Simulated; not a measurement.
# ScS, PBE: a self-consistent calculation at fixed positions

Program: an electronic-structure code (development build), plane waves with its own PAW datasets. The cell matches entry 1539525 of the Crystallography Open Database, at 1.044 times its volume per atom.

## Input

Lengths are in Å, energies in eV and positions fractional. Keys for the starting density, mixing and convergence are left out.

```yaml
crystal:
  lattice:
    - [0.0, 2.620171, 2.620171]
    - [2.620171, 0.0, 2.620171]
    - [2.620171, 2.620171, 0.0]
  atoms:
    - { symbol: Sc, position: [0.5, 0.5, 0.5] }
    - { symbol: S, position: [0.0, 0.0, 0.0] }
kpoints:
  mp_grid: { grid: [6, 6, 6], shift: [0.0, 0.0, 0.0] }
magnetization:
  spin_polarized: false
scf:
  occupations: { method: fermi_dirac, width: 0.0199 }
  lower_state_search: "off"
hamiltonian:
  pseudopotentials: { kind: paw }
  xc: pbe
basis:
  ecutwfc: 420
```

## Result

- Free energy: -3041.6593 eV per cell, -1520.8296 eV per atom (its zero depends on the PAW datasets)
- Energy extrapolated to zero smearing: -3041.6584 eV per cell
- Valence electrons: 17
- k-points at the start of the run: 16
- Spin: not polarised

Electrons near each atom are the smooth valence density's integral over a sphere (radii in Å: Sc 1.40, S 1.32). The spheres may overlap, only waves up to 11 Å⁻¹ are summed, and the values aren't ionic charges.

| Atom | Electrons |
|---|---|
| Sc 1 | 9.63 |
| S 2 | 5.53 |

Long-wave Fourier components of the smooth valence density, as its integral over the cell times exp(-iG·r), in electrons:

| h k l | d, Å | Re | Im |
|---|---|---|---|
| 0 0 1 | 3.026 | -3.68 | 0.00 |
| 0 1 0 | 3.026 | -3.68 | 0.00 |
| 1 0 0 | 3.026 | -3.68 | 0.00 |
| 1 1 1 | 3.026 | -3.68 | 0.00 |
| 0 1 1 | 2.620 | 7.60 | 0.00 |
| 1 0 1 | 2.620 | 7.60 | 0.00 |
| 1 1 0 | 2.620 | 7.60 | 0.00 |
| 0 1 -1 | 1.853 | 4.17 | 0.00 |
| 1 0 -1 | 1.853 | 4.17 | 0.00 |
| 1 1 2 | 1.853 | 4.17 | 0.00 |
| 1 2 1 | 1.853 | 4.17 | 0.00 |
| 1 -1 0 | 1.853 | 4.17 | 0.00 |
| 2 1 1 | 1.853 | 4.17 | 0.00 |
| 0 1 2 | 1.580 | -2.67 | 0.00 |

This state isn't known to be the ground state.
